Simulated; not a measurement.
# SrTiO3, PBE0: a self-consistent calculation at fixed positions

Program: an electronic-structure code (development build), plane waves with its own PAW datasets. The cell is a known structure type with other elements put in, at an estimated volume. It was generated, and needn't be a real material.

## Input

Lengths are in Å, energies in eV and positions fractional. Keys for the starting density, mixing and convergence are left out.

```yaml
crystal:
  lattice:
    - [3.989015, 0.0, 0.0]
    - [0.0, 3.989015, 0.0]
    - [0.0, 0.0, 3.989015]
  atoms:
    - { symbol: Sr, position: [0.0, 0.0, 0.0] }
    - { symbol: Ti, position: [0.5, 0.5, 0.5], spin: 1.0 }
    - { symbol: O, position: [0.5, 0.5, 0.0] }
    - { symbol: O, position: [0.0, 0.5, 0.5] }
    - { symbol: O, position: [0.5, 0.0, 0.5] }
kpoints:
  mp_grid: { grid: [3, 3, 3], shift: [0, 0, 0] }
magnetization:
  spin_polarized: true
scf:
  occupations: { method: fermi_dirac, width: 0.0569 }
hamiltonian:
  pseudopotentials: { kind: paw }
  xc: pbe0
basis:
  ecutwfc: 420
```

## Result

The hybrid ran on the mesh above. Its free energy and density were then corrected to a 5×5×5 mesh, by adding the change that a PBE run showed between the two meshes.

- Free energy: -7756.3657 eV per cell, -1551.2731 eV per atom (its zero depends on the PAW datasets)
- Valence electrons: 40
- k-points at the start of the run: 4
- Spin: collinear, with every site's spin moment under 0.01 μB

Electrons near each atom are the smooth valence density's integral over a sphere (radii in Å: Sr 1.40, Ti 1.40, O 0.95). The spheres may overlap, only waves up to 11 Å⁻¹ are summed, and the values aren't ionic charges.

| Atom | Electrons |
|---|---|
| Sr 1 | 7.99 |
| Ti 2 | 11.61 |
| O 3 | 5.74 |
| O 4 | 5.74 |
| O 5 | 5.74 |

Long-wave Fourier components of the smooth valence density, as its integral over the cell times exp(-iG·r), in electrons:

| h k l | d, Å | Re | Im |
|---|---|---|---|
| 0 0 1 | 3.989 | -7.61 | 0.00 |
| 0 1 0 | 3.989 | -7.61 | 0.00 |
| 1 0 0 | 3.989 | -7.61 | 0.00 |
| 0 1 1 | 2.821 | 6.62 | 0.00 |
| 0 1 -1 | 2.821 | 6.62 | 0.00 |
| 1 0 1 | 2.821 | 6.62 | 0.00 |
| 1 0 -1 | 2.821 | 6.62 | 0.00 |
| 1 1 0 | 2.821 | 6.62 | 0.00 |
| 1 -1 0 | 2.821 | 6.62 | 0.00 |
| 1 1 1 | 2.303 | 8.48 | 0.00 |
| 1 1 -1 | 2.303 | 8.48 | 0.00 |
| 1 -1 1 | 2.303 | 8.48 | 0.00 |
| 1 -1 -1 | 2.303 | 8.48 | 0.00 |
| 0 0 2 | 1.994 | 16.1 | 0.00 |

This state isn't known to be the ground state. A hybrid can settle in a wrong state on a partly filled d or f shell, so these values are doubtful.
